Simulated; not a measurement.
# Ta2S6Ag2, a composed functional: a self-consistent calculation at fixed positions

Program: an electronic-structure code (development build), plane waves with its own PAW datasets. The cell is a known structure type with other elements put in, at an estimated volume, with no exact symmetry. It was generated, and needn't be a real material.

## Input

Lengths are in Å, energies in eV and positions fractional. Keys for the starting density, mixing and convergence are left out.

```yaml
crystal:
  lattice:
    - [6.61403924, -0.00095185, -0.00852196]
    - [-3.3078438, 5.6589237, -0.01387141]
    - [-0.00649803, -3.78961038, 5.54818986]
  atoms:
    - { symbol: Ta, position: [0.006459, 0.00274, 0.00323] }
    - { symbol: Ta, position: [0.493332, 0.000132, 0.500287] }
    - { symbol: S, position: [0.798234, 0.494037, 0.743294] }
    - { symbol: S, position: [0.22221, 0.027422, 0.718306] }
    - { symbol: S, position: [0.718235, 0.965413, 0.766039] }
    - { symbol: S, position: [0.727416, 0.926137, 0.244598] }
    - { symbol: S, position: [0.208019, 0.512575, 0.272566] }
    - { symbol: S, position: [0.33034, 0.073476, 0.274513] }
    - { symbol: Ag, position: [0.252834, 0.505082, 0.762665] }
    - { symbol: Ag, position: [0.763125, 0.480601, 0.226752] }
kpoints:
  mp_grid: { grid: [4, 4, 3], shift: [0.0, 0.0, 0.0] }
magnetization:
  spin_polarized: false
scf:
  occupations: { method: tetrahedron }
  lower_state_search: "off"
hamiltonian:
  pseudopotentials: { kind: paw }
  xc: { exchange: r2scan, correlation: pbe }
total_charge: -2
basis:
  ecutwfc: 500
```

## Result

- Free energy: -40512.6783 eV per cell, -4051.2678 eV per atom (its zero depends on the PAW datasets)
- Valence electrons: 102
- k-points at the start of the run: 26
- Spin: not polarised

Electrons near each atom are the smooth valence density's integral over a sphere (radii in Å: Ta 1.40, S 1.32, Ag 1.40). The spheres may overlap, only waves up to 11 Å⁻¹ are summed, and the values aren't ionic charges.

| Atom | Electrons |
|---|---|
| Ta 1 | 11.41 |
| Ta 2 | 11.76 |
| S 3 | 5.64 |
| S 4 | 5.63 |
| S 5 | 5.61 |
| S 6 | 5.59 |
| S 7 | 5.67 |
| S 8 | 5.68 |
| Ag 9 | 17.81 |
| Ag 10 | 17.83 |

Long-wave Fourier components of the smooth valence density, as its integral over the cell times exp(-iG·r), in electrons:

| h k l | d, Å | Re | Im |
|---|---|---|---|
| 0 0 1 | 5.536 | 1.81 | -0.08 |
| 1 -1 0 | 5.399 | -3.77 | -0.27 |
| 1 0 0 | 5.390 | 0.61 | -0.38 |
| 0 1 -1 | 5.366 | -1.68 | -0.08 |
| 1 0 -1 | 4.717 | -4.63 | 2.51 |
| 1 -1 1 | 4.708 | -4.93 | 3.94 |
| 0 1 0 | 4.662 | -4.99 | -1.19 |
| 0 1 -2 | 3.358 | 36.2 | -0.30 |
| 1 -1 -1 | 3.357 | 35.4 | -2.16 |
| 1 0 1 | 3.349 | 35.9 | 3.18 |
| 2 -1 0 | 3.307 | 34.4 | -3.69 |
| 1 -2 1 | 3.277 | 33.7 | -2.38 |
| 1 1 -1 | 3.276 | 34.4 | -2.78 |
| 1 0 -2 | 2.878 | -6.30 | 0.37 |

This state isn't known to be the ground state.
